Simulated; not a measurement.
# Hg2CuBrO4Ni3Al3Tb3, PBE: a self-consistent calculation at fixed positions

Program: an electronic-structure code (development build), plane waves with its own PAW datasets. The cell is a stack of two films. It was generated, and needn't be a real material.

## Input

Lengths are in Å, energies in eV and positions fractional. Keys for the starting density, mixing and convergence are left out.

```yaml
crystal:
  lattice:
    - [3.771714, 0.060319, 0.000306]
    - [0.122339, 7.943301, -0.134461]
    - [0.000818, -0.177263, 10.395368]
  atoms:
    - { symbol: Hg, position: [0.008169, 0.908917, 0.287663] }
    - { symbol: Hg, position: [0.016413, 0.458149, 0.284023] }
    - { symbol: Cu, position: [0.514128, 0.185792, 0.103747] }
    - { symbol: Br, position: [0.499941, 0.685442, 0.09321] }
    - { symbol: O, position: [0.508299, 0.026304, 0.289396] }
    - { symbol: O, position: [0.998966, 0.027498, 0.0981] }
    - { symbol: O, position: [0.499757, 0.345779, 0.292866] }
    - { symbol: O, position: [0.021702, 0.344099, 0.100669] }
    - { symbol: Ni, position: [0.990951, 0.591295, 0.890519] }
    - { symbol: Al, position: [0.513601, 0.835275, 0.885467] }
    - { symbol: Al, position: [0.48121, 0.460113, 0.756761] }
    - { symbol: Al, position: [0.472392, 0.969935, 0.478117] }
    - { symbol: Ni, position: [0.473804, 0.088543, 0.710314] }
    - { symbol: Ni, position: [0.480502, 0.593176, 0.526163] }
    - { symbol: Tb, position: [0.987035, 0.143448, 0.890685] }
    - { symbol: Tb, position: [0.991967, 0.323152, 0.588123] }
    - { symbol: Tb, position: [0.997625, 0.822235, 0.648254] }
kpoints:
  mp_grid: { grid: [5, 3, 2], shift: [0.5, 0.0, 0.5] }
magnetization:
  spin_polarized: false
scf:
  occupations: { method: fermi_dirac }
  lower_state_search: "off"
hamiltonian:
  pseudopotentials: { kind: paw }
  xc: pbe
basis:
  ecutwfc: 420
```

## Result

- Free energy: -88245.9827 eV per cell, -5190.9402 eV per atom (its zero depends on the PAW datasets)
- Energy extrapolated to zero smearing: -88244.6770 eV per cell
- Valence electrons: 210
- k-points at the start of the run: 15
- Spin: not polarised

Electrons near each atom are the smooth valence density's integral over a sphere (radii in Å: Hg 1.40, Cu 1.40, Br 1.40, O 0.95, Ni 1.38, Al 1.40, Tb 1.40). The spheres may overlap, only waves up to 11 Å⁻¹ are summed, and the values aren't ionic charges.

| Atom | Electrons |
|---|---|
| Hg 1 | 18.72 |
| Hg 2 | 18.74 |
| Cu 3 | 18.25 |
| Br 4 | 6.03 |
| O 5 | 5.61 |
| O 6 | 5.50 |
| O 7 | 5.53 |
| O 8 | 5.49 |
| Ni 9 | 17.33 |
| Al 10 | 1.97 |
| Al 11 | 2.11 |
| Al 12 | 2.18 |
| Ni 13 | 17.67 |
| Ni 14 | 17.31 |
| Tb 15 | 16.95 |
| Tb 16 | 16.92 |
| Tb 17 | 16.95 |

Long-wave Fourier components of the smooth valence density, as its integral over the cell times exp(-iG·r), in electrons:

| h k l | d, Å | Re | Im |
|---|---|---|---|
| 0 0 1 | 10.391 | -2.58 | 0.05 |
| 0 1 0 | 7.937 | 4.99 | -19.2 |
| 0 1 -1 | 6.413 | 19.4 | -23.5 |
| 0 1 1 | 6.207 | 7.11 | -13.2 |
| 0 0 2 | 5.195 | -20.0 | -20.3 |
| 0 1 -2 | 4.416 | -10.9 | 14.2 |
| 0 1 2 | 4.281 | -38.7 | -8.91 |
| 0 2 0 | 3.968 | 11.4 | -18.3 |
| 1 0 0 | 3.770 | 32.1 | -2.92 |
| 0 2 -1 | 3.750 | -41.0 | -18.0 |
| 0 2 1 | 3.666 | 25.3 | -48.4 |
| 1 0 1 | 3.545 | 8.88 | 9.29 |
| 1 0 -1 | 3.543 | 9.78 | -0.55 |
| 0 0 3 | 3.464 | 11.2 | 38.3 |

This state isn't known to be the ground state.
